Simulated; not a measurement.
# Ni2Cr4Se8, PBE: a self-consistent calculation at fixed positions

Program: an electronic-structure code (development build), plane waves with its own PAW datasets. The cell is a known structure type with other elements put in, then strained and with its atoms displaced. It was generated, and needn't be a real material.

## Input

Lengths are in Å, energies in eV and positions fractional. Keys for the starting density, mixing and convergence are left out.

```yaml
crystal:
  lattice:
    - [-0.016588, 6.997592, -0.001862]
    - [2.926986, -1.757869, 5.677432]
    - [3.161172, -1.755332, -5.689961]
  atoms:
    - { symbol: Ni, position: [0.507176, 0.504396, 0.507232], spin: 2.0 }
    - { symbol: Ni, position: [0.005807, 0.493728, 0.500585], spin: 2.0 }
    - { symbol: Cr, position: [0.003947, 0.23647, 0.755001], spin: 3.0 }
    - { symbol: Cr, position: [0.490813, 0.238673, 0.753542], spin: 3.0 }
    - { symbol: Cr, position: [0.510506, 0.754452, 0.244285], spin: 3.0 }
    - { symbol: Cr, position: [0.002004, 0.748321, 0.246009], spin: 3.0 }
    - { symbol: Se, position: [0.662587, 0.204154, 0.469458] }
    - { symbol: Se, position: [0.166414, 0.220466, 0.473396] }
    - { symbol: Se, position: [0.8316, 0.795081, 0.519613] }
    - { symbol: Se, position: [0.33127, 0.785515, 0.518634] }
    - { symbol: Se, position: [0.175585, 0.713883, 0.970518] }
    - { symbol: Se, position: [0.660145, 0.720723, 0.946012] }
    - { symbol: Se, position: [0.333303, 0.279289, 0.052347] }
    - { symbol: Se, position: [0.8272, 0.296051, 0.049208] }
kpoints:
  mp_grid: { grid: [3, 4, 4], shift: [0.5, 0.5, 0.0] }
magnetization:
  spin_polarized: true
scf:
  occupations: { method: cold, width: 0.0312 }
hamiltonian:
  pseudopotentials: { kind: paw }
  xc: pbe
basis:
  ecutwfc: 420
```

## Result

- Free energy: -68948.0117 eV per cell, -4924.8580 eV per atom (its zero depends on the PAW datasets)
- Energy extrapolated to zero smearing: -68948.0114 eV per cell
- Valence electrons: 220
- k-points at the start of the run: 24
- Spin: collinear

Electrons near each atom are the smooth valence density's integral over a sphere (radii in Å: Ni 1.38, Cr 1.40, Se 1.40). The spheres may overlap, only waves up to 11 Å⁻¹ are summed, and the values aren't ionic charges. The spin moments are the program's own, from other spheres that don't overlap.

| Atom | Electrons | Spin moment, μB |
|---|---|---|
| Ni 1 | 17.76 | -0.51 |
| Ni 2 | 17.69 | -0.54 |
| Cr 3 | 13.55 | 2.44 |
| Cr 4 | 13.52 | 2.48 |
| Cr 5 | 13.64 | 2.39 |
| Cr 6 | 13.59 | 2.44 |
| Se 7 | 15.25 | -0.09 |
| Se 8 | 15.27 | -0.08 |
| Se 9 | 15.35 | -0.07 |
| Se 10 | 15.29 | -0.10 |
| Se 11 | 15.15 | -0.10 |
| Se 12 | 15.12 | -0.10 |
| Se 13 | 15.13 | -0.11 |
| Se 14 | 15.17 | -0.11 |

Long-wave Fourier components of the smooth valence density, as its integral over the cell times exp(-iG·r), in electrons:

| h k l | d, Å | Re | Im |
|---|---|---|---|
| 1 0 0 | 6.052 | -1.90 | -0.83 |
| 0 1 -1 | 5.683 | -17.5 | -0.43 |
| 0 0 1 | 5.412 | -32.9 | -2.38 |
| 1 0 -1 | 5.384 | -1.10 | 0.77 |
| 1 -1 0 | 5.335 | 0.14 | 2.63 |
| 0 1 0 | 5.310 | -29.1 | 0.03 |
| 1 -1 1 | 4.168 | -3.04 | 1.06 |
| 1 1 -1 | 4.119 | -0.88 | -1.49 |
| 1 -1 -1 | 3.514 | 0.06 | -5.74 |
| 1 0 1 | 3.364 | -0.87 | -1.87 |
| 2 -1 0 | 3.345 | -28.5 | 2.63 |
| 2 0 -1 | 3.343 | -30.7 | 0.08 |
| 1 1 0 | 3.326 | -2.28 | -0.57 |
| 0 1 -2 | 3.249 | -18.6 | -1.12 |

This state isn't known to be the ground state.
